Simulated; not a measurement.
# Al11Mn4, r2SCAN: a self-consistent calculation at fixed positions

Program: an electronic-structure code (development build), plane waves with its own PAW datasets. The cell is disordered. It was generated, and needn't be a real material.

## Input

Lengths are in Å, energies in eV and positions fractional. Keys for the starting density, mixing and convergence are left out.

```yaml
crystal:
  lattice:
    - [6.160683, -1.07888, -0.819211]
    - [-0.256849, 6.383189, -0.234675]
    - [-0.465873, 0.881076, 6.39517]
  atoms:
    - { symbol: Al, position: [0.929557, 0.650406, 0.660615] }
    - { symbol: Al, position: [0.584382, 0.690002, 0.349929] }
    - { symbol: Al, position: [0.704395, 0.077462, 0.138797] }
    - { symbol: Al, position: [0.343519, 0.648335, 0.982539] }
    - { symbol: Al, position: [0.302597, 0.639429, 0.586434] }
    - { symbol: Mn, position: [0.950059, 0.781438, 0.196461] }
    - { symbol: Mn, position: [0.672937, 0.919538, 0.688085] }
    - { symbol: Al, position: [0.361445, 0.237327, 0.02267] }
    - { symbol: Al, position: [0.358798, 0.974845, 0.341581] }
    - { symbol: Al, position: [0.203451, 0.405389, 0.275614] }
    - { symbol: Al, position: [0.676802, 0.516098, 0.929521] }
    - { symbol: Mn, position: [0.947798, 0.275294, 0.868086] }
    - { symbol: Mn, position: [0.517156, 0.297912, 0.587813] }
    - { symbol: Al, position: [0.022204, 0.068377, 0.483483] }
    - { symbol: Al, position: [0.833094, 0.394025, 0.367647] }
kpoints:
  mp_grid: { grid: [3, 3, 3], shift: [0.0, 0.0, 0.0] }
magnetization:
  spin_polarized: false
scf:
  occupations: { method: tetrahedron }
  lower_state_search: "off"
hamiltonian:
  pseudopotentials: { kind: paw }
  xc: r2scan
basis:
  ecutwfc: 500
```

## Result

- Free energy: -21550.7679 eV per cell, -1436.7179 eV per atom (its zero depends on the PAW datasets)
- Valence electrons: 93
- k-points at the start of the run: 14
- Spin: not polarised

Electrons near each atom are the smooth valence density's integral over a sphere (radii in Å: Al 1.40, Mn 1.40). The spheres may overlap, only waves up to 11 Å⁻¹ are summed, and the values aren't ionic charges.

| Atom | Electrons |
|---|---|
| Al 1 | 2.27 |
| Al 2 | 2.44 |
| Al 3 | 2.24 |
| Al 4 | 2.20 |
| Al 5 | 2.33 |
| Mn 6 | 14.37 |
| Mn 7 | 14.33 |
| Al 8 | 2.26 |
| Al 9 | 2.36 |
| Al 10 | 2.39 |
| Al 11 | 2.31 |
| Mn 12 | 14.29 |
| Mn 13 | 14.36 |
| Al 14 | 2.12 |
| Al 15 | 2.36 |

Long-wave Fourier components of the smooth valence density, as its integral over the cell times exp(-iG·r), in electrons:

| h k l | d, Å | Re | Im |
|---|---|---|---|
| 0 0 1 | 6.300 | -4.86 | 11.7 |
| 0 1 0 | 6.245 | 4.38 | -5.48 |
| 1 0 0 | 6.041 | 3.79 | 20.6 |
| 1 0 -1 | 4.894 | 32.3 | 12.1 |
| 1 -1 0 | 4.819 | 2.92 | 1.67 |
| 0 1 1 | 4.574 | 16.4 | 4.36 |
| 0 1 -1 | 4.308 | -20.9 | -0.82 |
| 1 -1 -1 | 4.288 | 17.7 | 16.8 |
| 1 1 0 | 3.984 | -4.26 | 16.3 |
| 1 0 1 | 3.970 | 10.9 | -13.5 |
| 1 1 -1 | 3.527 | -6.26 | -10.6 |
| 1 -1 1 | 3.489 | -23.1 | 0.85 |
| 1 1 1 | 3.227 | 7.24 | -16.0 |
| 0 0 2 | 3.150 | -11.2 | -12.1 |

This state isn't known to be the ground state.
